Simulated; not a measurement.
# O, PBE: a self-consistent calculation at fixed positions

Program: an electronic-structure code (development build), plane waves with its own PAW datasets. The system is an isolated atom, molecule or cluster in a periodic box.

## Input

Lengths are in Å, energies in eV and positions fractional. Keys for the starting density, mixing and convergence are left out.

```yaml
crystal:
  lattice:
    - [8.44092, 0.0, 0.0]
    - [0.0, 11.978633, 0.0]
    - [0.0, 0.0, 8.920007]
  atoms:
    - { symbol: O, position: [0.769979, 0.868482, 0.208449] }
kpoints:
  mp_grid: { grid: [1, 1, 1], shift: [0.0, 0.0, 0.0] }
magnetization:
  spin_polarized: false
scf:
  occupations: { method: fermi_dirac, width: 0.1302 }
  lower_state_search: "off"
hamiltonian:
  pseudopotentials: { kind: paw }
  xc: pbe
basis:
  ecutwfc: 420
```

## Result

- Free energy: -560.4546 eV per cell, -560.4546 eV per atom (its zero depends on the PAW datasets)
- Energy extrapolated to zero smearing: -560.2060 eV per cell
- Valence electrons: 6
- k-points at the start of the run: 1
- Spin: not polarised

Electrons near each atom are the smooth valence density's integral over a sphere (radii in Å: O 0.95). The spheres may overlap, only waves up to 11 Å⁻¹ are summed, and the values aren't ionic charges.

| Atom | Electrons |
|---|---|
| O 1 | 5.00 |

Long-wave Fourier components of the smooth valence density, as its integral over the cell times exp(-iG·r), in electrons:

| h k l | d, Å | Re | Im |
|---|---|---|---|
| 0 1 0 | 11.979 | 3.97 | 4.30 |
| 0 0 1 | 8.920 | 1.48 | -5.54 |
| 1 0 0 | 8.441 | 0.71 | 5.66 |
| 0 1 1 | 7.154 | 4.96 | -2.60 |
| 0 1 -1 | 7.154 | -3.00 | 4.73 |
| 1 1 0 | 6.900 | -3.59 | 4.26 |
| 1 -1 0 | 6.900 | 4.54 | 3.23 |
| 1 0 1 | 6.131 | 5.42 | 0.74 |
| 1 0 -1 | 6.131 | -5.06 | 2.06 |
| 0 2 0 | 5.989 | -0.45 | 5.42 |
| 1 1 1 | 5.458 | 3.05 | 4.38 |
| 1 1 -1 | 5.458 | -4.83 | -2.27 |
| 1 -1 1 | 5.458 | 4.11 | -3.40 |
| 1 -1 -1 | 5.458 | -1.87 | 5.00 |

This state isn't known to be the ground state.
